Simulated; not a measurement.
# SbSe4Na3, a composed functional: a self-consistent calculation at fixed positions

Program: an electronic-structure code (development build), plane waves with its own PAW datasets. The cell is strained, with displaced atoms. It was generated, and needn't be a real material.

## Input

Lengths are in Å, energies in eV and positions fractional. Keys for the starting density, mixing and convergence are left out.

```yaml
crystal:
  lattice:
    - [-3.756342, 3.891757, 3.913705]
    - [3.721928, -3.654303, 3.641837]
    - [3.803097, 3.701057, -3.676251]
  atoms:
    - { symbol: Sb, position: [0.00235, 0.004744, 0.000645] }
    - { symbol: Se, position: [0.380726, 0.380786, 0.385258] }
    - { symbol: Se, position: [0.621942, 0.003734, 0.994869] }
    - { symbol: Se, position: [0.994488, 0.998105, 0.613313] }
    - { symbol: Se, position: [0.003022, 0.621009, 0.005675] }
    - { symbol: Na, position: [0.010439, 0.502318, 0.501066] }
    - { symbol: Na, position: [0.495936, 0.000421, 0.500104] }
    - { symbol: Na, position: [0.504382, 0.502657, 0.006428] }
kpoints:
  mp_grid: { grid: [3, 4, 4], shift: [0.0, 0.0, 0.0] }
magnetization:
  spin_polarized: false
scf:
  occupations: { method: fermi_dirac }
  lower_state_search: "off"
hamiltonian:
  pseudopotentials: { kind: paw }
  xc: { exchange: { slater: 0.88, rpbe: 0.12 }, correlation: pbe }
basis:
  ecutwfc: 420
```

## Result

- Free energy: -32128.3796 eV per cell, -4016.0475 eV per atom (its zero depends on the PAW datasets)
- Energy extrapolated to zero smearing: -32128.3790 eV per cell
- Valence electrons: 106
- k-points at the start of the run: 26
- Spin: not polarised

Electrons near each atom are the smooth valence density's integral over a sphere (radii in Å: Sb 1.40, Se 1.40, Na 1.40). The spheres may overlap, only waves up to 11 Å⁻¹ are summed, and the values aren't ionic charges.

| Atom | Electrons |
|---|---|
| Sb 1 | 13.21 |
| Se 2 | 14.91 |
| Se 3 | 14.91 |
| Se 4 | 14.94 |
| Se 5 | 14.95 |
| Na 6 | 8.21 |
| Na 7 | 8.21 |
| Na 8 | 8.20 |

Long-wave Fourier components of the smooth valence density, as the integral over the cell of the density times exp(-iG·r), in electrons:

| h k l | d, Å | Re | Im |
|---|---|---|---|
| 1 0 0 | 5.524 | 12.1 | -0.29 |
| 0 0 1 | 5.375 | 11.2 | -0.45 |
| 1 0 -1 | 5.354 | 12.3 | 1.59 |
| 1 -1 0 | 5.307 | 11.6 | 0.61 |
| 0 1 0 | 5.302 | 11.9 | -0.17 |
| 0 1 -1 | 5.187 | 11.2 | -0.92 |
| 1 -1 1 | 3.791 | -5.76 | -0.73 |
| 1 1 -1 | 3.772 | -3.41 | -0.54 |
| 1 -1 -1 | 3.762 | -4.20 | 0.13 |
| 1 0 1 | 3.164 | -2.42 | 26.3 |
| 2 0 -1 | 3.151 | -2.31 | -27.0 |
| 2 -1 0 | 3.147 | -2.39 | -24.3 |
| 1 1 0 | 3.144 | -1.56 | 27.3 |
| 0 1 1 | 3.113 | -1.79 | 26.4 |

This state isn't known to be the ground state.
